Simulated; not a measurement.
# Pt2SrSi2, a composed functional: a self-consistent calculation at fixed positions

Program: an electronic-structure code (development build), plane waves with its own PAW datasets. The cell is a known structure type with other elements put in, then strained and with its atoms displaced. It was generated, and needn't be a real material.

## Input

Lengths are in Å, energies in eV and positions fractional. Keys for the starting density, mixing and convergence are left out.

```yaml
crystal:
  lattice:
    - [-0.0441, 4.276608, -0.021715]
    - [4.308193, -0.0441, -0.017469]
    - [2.152313, 2.141448, -5.063814]
  atoms:
    - { symbol: Pt, position: [0.818121, 0.150284, 0.467698] }
    - { symbol: Pt, position: [0.243847, 0.837389, 0.428003] }
    - { symbol: Sr, position: [0.959947, 0.99549, 0.023468] }
    - { symbol: Si, position: [0.364975, 0.372321, 0.214236] }
    - { symbol: Si, position: [0.660978, 0.695503, 0.713455] }
kpoints:
  mp_grid: { grid: [5, 5, 4], shift: [0.0, 0.0, 0.5] }
magnetization:
  spin_polarized: false
scf:
  occupations: { method: cold, width: 0.0339 }
  lower_state_search: "off"
hamiltonian:
  pseudopotentials: { kind: paw }
  xc: { exchange: { pbe: 0.58, rpw86: 0.42 }, correlation: vwn5 }
basis:
  ecutwfc: 420
```

## Result

- Free energy: -30207.1263 eV per cell, -6041.4253 eV per atom (its zero depends on the PAW datasets)
- Energy extrapolated to zero smearing: -30207.1263 eV per cell
- Valence electrons: 54
- k-points at the start of the run: 50
- Spin: not polarised

Electrons near each atom are the smooth valence density's integral over a sphere (radii in Å: Pt 1.40, Sr 1.40, Si 1.40). The spheres may overlap, only waves up to 11 Å⁻¹ are summed, and the values aren't ionic charges.

| Atom | Electrons |
|---|---|
| Pt 1 | 17.92 |
| Pt 2 | 17.64 |
| Sr 3 | 8.22 |
| Si 4 | 4.26 |
| Si 5 | 4.89 |

Long-wave Fourier components of the smooth valence density, as its integral over the cell times exp(-iG·r), in electrons:

| h k l | d, Å | Re | Im |
|---|---|---|---|
| 0 0 1 | 5.044 | -20.9 | -10.6 |
| 0 1 1 | 3.973 | -8.44 | -5.11 |
| 1 0 1 | 3.951 | -6.36 | -1.06 |
| 0 1 0 | 3.950 | 19.0 | 1.20 |
| 1 0 0 | 3.922 | 9.57 | 0.53 |
| 1 -1 0 | 3.066 | -7.70 | 4.91 |
| 1 1 1 | 3.004 | -14.2 | -3.20 |
| 0 1 2 | 2.661 | 9.46 | 3.24 |
| 1 0 2 | 2.656 | 12.8 | 4.20 |
| 0 1 -1 | 2.640 | -7.12 | 3.72 |
| 1 0 -1 | 2.630 | 2.93 | 2.14 |
| 1 -1 1 | 2.622 | 14.7 | 1.21 |
| 1 -1 -1 | 2.618 | 16.0 | -6.34 |
| 1 1 2 | 2.595 | 20.7 | 8.97 |

This state isn't known to be the ground state.
